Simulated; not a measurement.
# Eu2Ca2Ag2, a composed functional: a self-consistent calculation at fixed positions

Program: an electronic-structure code (development build), plane waves with its own PAW datasets. The cell is a known structure type with other elements put in, at an estimated volume. It was generated, and needn't be a real material.

## Input

Lengths are in Å, energies in eV and positions fractional. Keys for the starting density, mixing and convergence are left out.

```yaml
crystal:
  lattice:
    - [2.279339, 3.94793, 0.0]
    - [-2.279339, 3.94793, 0.0]
    - [0.0, 0.0, 8.183614]
  atoms:
    - { symbol: Eu, position: [0.0, 0.0, 0.0] }
    - { symbol: Eu, position: [0.0, 0.0, 0.5] }
    - { symbol: Ca, position: [0.3333, 0.3334, 0.25] }
    - { symbol: Ca, position: [0.6666, 0.6667, 0.75] }
    - { symbol: Ag, position: [0.3333, 0.3334, 0.75] }
    - { symbol: Ag, position: [0.6666, 0.6667, 0.25] }
kpoints:
  mp_grid: { grid: [5, 5, 3], shift: [0.0, 0.0, 0.5] }
magnetization:
  spin_polarized: false
scf:
  occupations: { method: fermi_dirac }
  lower_state_search: "off"
hamiltonian:
  pseudopotentials: { kind: paw }
  xc: { exchange: { rpbe: 0.26, rpw86: 0.74 }, correlation: vwn5 }
basis:
  ecutwfc: 420
```

## Result

- Free energy: -36830.4029 eV per cell, -6138.4005 eV per atom (its zero depends on the PAW datasets)
- Energy extrapolated to zero smearing: -36829.4392 eV per cell
- Valence electrons: 92
- k-points at the start of the run: 18
- Spin: not polarised

Electrons near each atom are the smooth valence density's integral over a sphere (radii in Å: Eu 1.40, Ca 1.40, Ag 1.40). The spheres may overlap, only waves up to 11 Å⁻¹ are summed, and the values aren't ionic charges.

| Atom | Electrons |
|---|---|
| Eu 1 | 14.84 |
| Eu 2 | 14.84 |
| Ca 3 | 8.81 |
| Ca 4 | 8.81 |
| Ag 5 | 18.32 |
| Ag 6 | 18.32 |

Long-wave Fourier components of the smooth valence density, as its integral over the cell times exp(-iG·r), in electrons:

| h k l | d, Å | Re | Im |
|---|---|---|---|
| 0 0 2 | 4.092 | -20.1 | 0.00 |
| 0 1 0 | 3.948 | 1.90 | 0.01 |
| 1 0 0 | 3.948 | 1.90 | -0.01 |
| 1 1 0 | 3.948 | 1.91 | 0.00 |
| 0 1 1 | 3.556 | 13.4 | 0.00 |
| 0 1 -1 | 3.556 | -13.4 | 0.00 |
| 1 0 1 | 3.556 | 13.4 | 0.00 |
| 1 0 -1 | 3.556 | -13.4 | 0.00 |
| 1 1 1 | 3.556 | -13.4 | 0.00 |
| 1 1 -1 | 3.556 | 13.4 | 0.00 |
| 0 1 2 | 2.841 | 35.8 | -0.01 |
| 0 1 -2 | 2.841 | 35.8 | -0.01 |
| 1 0 2 | 2.841 | 35.8 | 0.01 |
| 1 0 -2 | 2.841 | 35.8 | 0.01 |

A later search on this cell and these settings reached a state 160 meV per atom lower, so the state above isn't the ground state.
